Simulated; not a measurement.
# Ni10Mo5, r2SCAN: a self-consistent calculation at fixed positions

Program: an electronic-structure code (development build), plane waves with its own PAW datasets. The cell is a slab in vacuum. It was generated, and needn't be a real material.

## Input

Lengths are in Å, energies in eV and positions fractional. Keys for the starting density, mixing and convergence are left out.

```yaml
crystal:
  lattice:
    - [4.492084, 0.0, 0.0]
    - [0.802261, -2.361289, 0.0]
    - [0.0, 0.0, 31.93769578]
  atoms:
    - { symbol: Ni, position: [0.644275, 0.656477, 0.26614318] }
    - { symbol: Ni, position: [0.271026, 0.799525, 0.36711527] }
    - { symbol: Ni, position: [0.902622, 0.895379, 0.46621288] }
    - { symbol: Ni, position: [0.538146, 0.006497, 0.56718579] }
    - { symbol: Ni, position: [0.150361, 0.179557, 0.6686824] }
    - { symbol: Ni, position: [0.120566, 0.40693, 0.29804144] }
    - { symbol: Ni, position: [0.745683, 0.55215, 0.39476059] }
    - { symbol: Ni, position: [0.369459, 0.672317, 0.49693465] }
    - { symbol: Ni, position: [0.99358, 0.784658, 0.59779986] }
    - { symbol: Ni, position: [0.633241, 0.918902, 0.69702983] }
    - { symbol: Mo, position: [0.693832, 0.084507, 0.33300299] }
    - { symbol: Mo, position: [0.315604, 0.229058, 0.43019898] }
    - { symbol: Mo, position: [0.949888, 0.352729, 0.53165202] }
    - { symbol: Mo, position: [0.574843, 0.491344, 0.63516782] }
    - { symbol: Mo, position: [0.202646, 0.617707, 0.73385682] }
kpoints:
  mp_grid: { grid: [4, 7, 1], shift: [0.0, 0.5, 0.0] }
magnetization:
  spin_polarized: false
scf:
  occupations: { method: fermi_dirac, width: 0.0201 }
  lower_state_search: "off"
hamiltonian:
  pseudopotentials: { kind: paw }
  xc: r2scan
efield:
  axis: 3
  dipole_correction: true
basis:
  ecutwfc: 500
```

## Result

- Free energy: -83282.7987 eV per cell, -5552.1866 eV per atom (its zero depends on the PAW datasets)
- Energy extrapolated to zero smearing: -83282.7915 eV per cell
- Valence electrons: 250
- k-points at the start of the run: 15
- Spin: not polarised

Electrons near each atom are the smooth valence density's integral over a sphere (radii in Å: Ni 1.38, Mo 1.40). The spheres may overlap, only waves up to 11 Å⁻¹ are summed, and the values aren't ionic charges.

| Atom | Electrons |
|---|---|
| Ni 1 | 17.69 |
| Ni 2 | 18.55 |
| Ni 3 | 18.39 |
| Ni 4 | 18.37 |
| Ni 5 | 18.42 |
| Ni 6 | 17.95 |
| Ni 7 | 18.53 |
| Ni 8 | 18.36 |
| Ni 9 | 18.36 |
| Ni 10 | 18.37 |
| Mo 11 | 13.36 |
| Mo 12 | 13.35 |
| Mo 13 | 13.33 |
| Mo 14 | 13.35 |
| Mo 15 | 12.86 |

Long-wave Fourier components of the smooth valence density, as the integral over the cell of the density times exp(-iG·r), in electrons:

| h k l | d, Å | Re | Im |
|---|---|---|---|
| 0 0 1 | 31.938 | -158 | -4.06 |
| 0 0 2 | 15.969 | -1.63 | 1.13 |
| 0 0 3 | 10.646 | 54.3 | 2.57 |
| 0 0 4 | 7.984 | -1.00 | 0.85 |
| 0 0 5 | 6.388 | -31.5 | -4.32 |
| 0 0 6 | 5.323 | 1.50 | -2.76 |
| 0 0 7 | 4.562 | 21.1 | 10.9 |
| 1 0 0 | 4.253 | -3.53 | 0.83 |
| 1 0 1 | 4.216 | 8.88 | 1.35 |
| 1 0 -1 | 4.216 | -10.5 | -1.92 |
| 1 0 2 | 4.110 | 9.02 | 0.68 |
| 1 0 -2 | 4.110 | 3.00 | -0.54 |
| 0 0 8 | 3.992 | 1.25 | 0.01 |
| 1 0 3 | 3.950 | -18.7 | -0.65 |

This state isn't known to be the ground state. Spin polarisation was switched off, and a magnetic state may lie much lower.
